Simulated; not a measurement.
# Dy2Ir2As2O2, PBE: a self-consistent calculation at fixed positions

Program: an electronic-structure code (development build), plane waves with its own PAW datasets. The cell is a known structure type with other elements put in, then strained and with its atoms displaced. It was generated, and needn't be a real material.

## Input

Lengths are in Å, energies in eV and positions fractional. Keys for the starting density, mixing and convergence are left out.

```yaml
crystal:
  lattice:
    - [4.124497, 0.004461, 0.032663]
    - [0.004447, 4.122235, 0.053837]
    - [0.065035, 0.107527, 8.203476]
  atoms:
    - { symbol: Dy, position: [0.278228, 0.271689, 0.12423] }
    - { symbol: Dy, position: [0.734681, 0.763948, 0.855126] }
    - { symbol: Ir, position: [0.785271, 0.251596, 0.49445] }
    - { symbol: Ir, position: [0.270793, 0.776095, 0.507491] }
    - { symbol: As, position: [0.238606, 0.260336, 0.669517] }
    - { symbol: As, position: [0.727098, 0.741754, 0.326812] }
    - { symbol: O, position: [0.75165, 0.279186, 0.979136] }
    - { symbol: O, position: [0.266876, 0.757951, 0.018265] }
kpoints:
  mp_grid: { grid: [5, 5, 3], shift: [0.0, 0.0, 0.5] }
magnetization:
  spin_polarized: false
scf:
  occupations: { method: fermi_dirac }
  lower_state_search: "off"
hamiltonian:
  pseudopotentials: { kind: paw }
  xc: pbe
basis:
  ecutwfc: 420
```

## Result

- Free energy: -55929.5485 eV per cell, -6991.1936 eV per atom (its zero depends on the PAW datasets)
- Energy extrapolated to zero smearing: -55928.8045 eV per cell
- Valence electrons: 116
- k-points at the start of the run: 38
- Spin: not polarised

Electrons near each atom are the smooth valence density's integral over a sphere (radii in Å: Dy 1.40, Ir 1.40, As 1.40, O 0.95). The spheres may overlap, only waves up to 11 Å⁻¹ are summed, and the values aren't ionic charges.

| Atom | Electrons |
|---|---|
| Dy 1 | 17.96 |
| Dy 2 | 17.91 |
| Ir 3 | 16.09 |
| Ir 4 | 16.10 |
| As 5 | 14.43 |
| As 6 | 14.34 |
| O 7 | 5.65 |
| O 8 | 5.66 |

Long-wave Fourier components of the smooth valence density, as its integral over the cell times exp(-iG·r), in electrons:

| h k l | d, Å | Re | Im |
|---|---|---|---|
| 0 0 1 | 8.201 | -8.70 | 1.72 |
| 1 0 0 | 4.124 | -4.37 | -0.09 |
| 0 1 0 | 4.121 | -0.86 | 0.01 |
| 0 0 2 | 4.100 | 18.7 | -0.93 |
| 0 1 1 | 3.722 | -3.73 | 1.34 |
| 1 0 1 | 3.708 | -5.70 | 1.90 |
| 1 0 -1 | 3.661 | -1.99 | -3.49 |
| 0 1 -1 | 3.644 | -1.24 | -3.03 |
| 0 1 2 | 2.946 | -35.9 | -1.17 |
| 1 0 2 | 2.931 | -43.2 | -3.99 |
| 1 1 0 | 2.918 | -16.2 | -4.90 |
| 1 -1 0 | 2.913 | 16.1 | 5.22 |
| 1 0 -2 | 2.885 | 45.0 | -3.31 |
| 0 1 -2 | 2.869 | 37.7 | -5.98 |

This state isn't known to be the ground state.
